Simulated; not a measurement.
# Cd2P2S6, r2SCANh: a self-consistent calculation at fixed positions

Program: an electronic-structure code (development build), plane waves with its own PAW datasets. The cell matches entry 2101404 of the Crystallography Open Database, at 0.981 times its volume per atom.

## Input

Lengths are in Å, energies in eV and positions fractional. Keys for the starting density, mixing and convergence are left out.

```yaml
crystal:
  lattice:
    - [3.09167, 5.354928, 0.0]
    - [-3.09167, 5.354928, 0.0]
    - [-3.09167, 1.784973, 6.454229]
  atoms:
    - { symbol: Cd, position: [0.3291, 0.3418, 0.9873] }
    - { symbol: Cd, position: [0.67128, 0.65744, 0.01394] }
    - { symbol: P, position: [0.0567, 0.8866, 0.17] }
    - { symbol: P, position: [0.9424, 0.1152, 0.8271] }
    - { symbol: S, position: [0.7651, 0.1362, 0.2603] }
    - { symbol: S, position: [0.0987, 0.5048, 0.2603] }
    - { symbol: S, position: [0.3965, 0.8384, 0.2603] }
    - { symbol: S, position: [0.2303, 0.8648, 0.7413] }
    - { symbol: S, position: [0.9049, 0.489, 0.7413] }
    - { symbol: S, position: [0.6061, 0.1636, 0.7413] }
kpoints:
  mp_grid: { grid: [2, 2, 2], shift: [0, 0, 0] }
magnetization:
  spin_polarized: false
scf:
  occupations: { method: fermi_dirac }
hamiltonian:
  pseudopotentials: { kind: paw }
  xc: r2scanh
basis:
  ecutwfc: 500
```

## Result

The hybrid ran on the mesh above. Its free energy and density were then corrected to a 4×4×3 mesh, by adding the change that an r2SCAN run showed between the two meshes.

- Free energy: -23493.9961 eV per cell, -2349.3996 eV per atom (its zero depends on the PAW datasets)
- Valence electrons: 86
- k-points at the start of the run: 8
- Spin: not polarised

Electrons near each atom are the smooth valence density's integral over a sphere (radii in Å: Cd 1.40, P 1.39, S 1.32). The spheres may overlap, only waves up to 11 Å⁻¹ are summed, and the values aren't ionic charges.

| Atom | Electrons |
|---|---|
| Cd 1 | 18.65 |
| Cd 2 | 18.64 |
| P 3 | 5.49 |
| P 4 | 5.63 |
| S 5 | 5.46 |
| S 6 | 5.46 |
| S 7 | 5.45 |
| S 8 | 5.49 |
| S 9 | 5.49 |
| S 10 | 5.49 |

Long-wave Fourier components of the smooth valence density, as the integral over the cell of the density times exp(-iG·r), in electrons:

| h k l | d, Å | Re | Im |
|---|---|---|---|
| 0 0 1 | 6.454 | 37.7 | -0.10 |
| 0 1 1 | 5.161 | -8.68 | 0.04 |
| 1 0 0 | 5.161 | -8.69 | 0.03 |
| 1 1 0 | 5.161 | -8.69 | -0.03 |
| 0 1 0 | 4.686 | -11.9 | -0.29 |
| 1 0 -1 | 4.686 | -11.9 | -0.30 |
| 1 1 1 | 4.686 | -11.9 | 0.30 |
| 1 1 -1 | 3.591 | -12.6 | -0.26 |
| 0 1 2 | 3.591 | -12.6 | 0.26 |
| 1 0 1 | 3.591 | -12.6 | 0.26 |
| 0 0 2 | 3.227 | 8.44 | -0.08 |
| 0 1 -1 | 3.138 | -18.7 | -0.10 |
| 1 0 -2 | 3.138 | -18.7 | -0.11 |
| 1 1 2 | 3.138 | -18.7 | 0.11 |

This state isn't known to be the ground state.
